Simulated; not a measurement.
# GdHg, HSE06: a self-consistent calculation at fixed positions

Program: an electronic-structure code (development build), plane waves with its own PAW datasets. The cell is a known structure type with other elements put in, at an estimated volume. It was generated, and needn't be a real material.

## Input

Lengths are in Å, energies in eV and positions fractional. Keys for the starting density, mixing and convergence are left out.

```yaml
crystal:
  lattice:
    - [3.681164, 0.0, 0.0]
    - [0.0, 3.681164, 0.0]
    - [0.0, 0.0, 3.681164]
  atoms:
    - { symbol: Gd, position: [0.5, 0.5, 0.5] }
    - { symbol: Hg, position: [0.0, 0.0, 0.0] }
kpoints:
  mp_grid: { grid: [3, 3, 3], shift: [0, 0, 0] }
magnetization:
  spin_polarized: false
scf:
  occupations: { method: fermi_dirac, width: 0.0537 }
hamiltonian:
  pseudopotentials: { kind: paw }
  xc: hse06
basis:
  ecutwfc: 420
```

## Result

The hybrid ran on the mesh above. Its free energy and density were then corrected to a 5×5×5 mesh, by adding the change that a PBE run showed between the two meshes.

- Free energy: -23143.1076 eV per cell, -11571.5538 eV per atom (its zero depends on the PAW datasets)
- Valence electrons: 38
- Spin: not polarised

Electrons near each atom are the smooth valence density's integral over a sphere (radii in Å: Gd 1.40, Hg 1.40). The spheres may overlap, only waves up to 11 Å⁻¹ are summed, and the values aren't ionic charges.

| Atom | Electrons |
|---|---|
| Gd 1 | 15.93 |
| Hg 2 | 18.73 |

Long-wave Fourier components of the smooth valence density, as its integral over the cell times exp(-iG·r), in electrons:

| h k l | d, Å | Re | Im |
|---|---|---|---|
| 0 0 1 | 3.681 | 2.21 | 0.00 |
| 0 1 0 | 3.681 | 2.21 | 0.00 |
| 1 0 0 | 3.681 | 2.21 | 0.00 |
| 0 1 1 | 2.603 | 20.2 | 0.00 |
| 0 1 -1 | 2.603 | 20.3 | 0.00 |
| 1 0 1 | 2.603 | 20.3 | 0.00 |
| 1 0 -1 | 2.603 | 20.2 | 0.00 |
| 1 1 0 | 2.603 | 20.3 | 0.00 |
| 1 -1 0 | 2.603 | 20.2 | 0.00 |
| 1 1 1 | 2.125 | 1.02 | 0.00 |
| 1 1 -1 | 2.125 | 1.02 | 0.00 |
| 1 -1 1 | 2.125 | 1.02 | 0.00 |
| 1 -1 -1 | 2.125 | 0.98 | 0.00 |
| 0 0 2 | 1.841 | 12.5 | 0.00 |

A later search on this cell and these settings reached a lower state, so the state above isn't the ground state.
